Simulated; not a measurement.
# S6PdTa2, r2SCAN: a self-consistent calculation at fixed positions

Program: an electronic-structure code (development build), plane waves with its own PAW datasets. The cell is strained, with displaced atoms. It was generated, and needn't be a real material.

## Input

Lengths are in Å, energies in eV and positions fractional. Keys for the starting density, mixing and convergence are left out.

```yaml
crystal:
  lattice:
    - [-0.041579, 3.250406, 0.03225]
    - [5.79411, -1.700095, 0.009177]
    - [-1.599921, 1.556616, -8.832797]
  atoms:
    - { symbol: S, position: [0.977575, 0.808562, 0.76193] }
    - { symbol: S, position: [0.018226, 0.220011, 0.237545] }
    - { symbol: Pd, position: [0.048281, 0.999426, 0.002379] }
    - { symbol: S, position: [0.829672, 0.687623, 0.137282] }
    - { symbol: S, position: [0.219427, 0.290579, 0.89095] }
    - { symbol: Ta, position: [0.347916, 0.91363, 0.296586] }
    - { symbol: Ta, position: [0.68545, 0.058755, 0.697547] }
    - { symbol: S, position: [0.334446, 0.197605, 0.509502] }
    - { symbol: S, position: [0.715157, 0.810248, 0.474745] }
kpoints:
  mp_grid: { grid: [6, 3, 2], shift: [0.5, 0.5, 0.0] }
magnetization:
  spin_polarized: false
scf:
  occupations: { method: methfessel_paxton, width: 0.0153 }
  lower_state_search: "off"
hamiltonian:
  pseudopotentials: { kind: paw }
  xc: r2scan
total_charge: -2
basis:
  ecutwfc: 500
```

## Result

- Free energy: -32292.8768 eV per cell, -3588.0974 eV per atom (its zero depends on the PAW datasets)
- Energy extrapolated to zero smearing: -32292.8769 eV per cell
- Valence electrons: 82
- k-points at the start of the run: 18
- Spin: not polarised

Electrons near each atom are the smooth valence density's integral over a sphere (radii in Å: S 1.32, Pd 1.40, Ta 1.40). The spheres may overlap, only waves up to 11 Å⁻¹ are summed, and the values aren't ionic charges.

| Atom | Electrons |
|---|---|
| S 1 | 5.90 |
| S 2 | 5.63 |
| Pd 3 | 18.02 |
| S 4 | 5.73 |
| S 5 | 5.75 |
| Ta 6 | 11.78 |
| Ta 7 | 11.80 |
| S 8 | 5.74 |
| S 9 | 5.89 |

Long-wave Fourier components of the smooth valence density, as its integral over the cell times exp(-iG·r), in electrons:

| h k l | d, Å | Re | Im |
|---|---|---|---|
| 0 0 1 | 8.841 | 7.50 | -1.60 |
| 0 1 0 | 5.677 | 37.3 | 1.12 |
| 0 1 -1 | 5.225 | -1.75 | -2.44 |
| 0 1 1 | 4.428 | 11.1 | 0.68 |
| 0 0 2 | 4.420 | -0.35 | -0.25 |
| 0 1 -2 | 3.840 | 1.94 | -2.07 |
| 0 1 2 | 3.218 | 2.14 | -2.46 |
| 1 -1 1 | 3.116 | 9.56 | -2.45 |
| 1 0 0 | 3.090 | 10.0 | -2.70 |
| 1 -1 0 | 3.083 | 10.9 | -2.76 |
| 1 0 1 | 3.019 | 8.99 | -4.31 |
| 0 0 3 | 2.947 | 12.4 | 0.20 |
| 0 2 -1 | 2.857 | 4.50 | -2.51 |
| 0 2 0 | 2.839 | 7.30 | 1.77 |

This state isn't known to be the ground state.
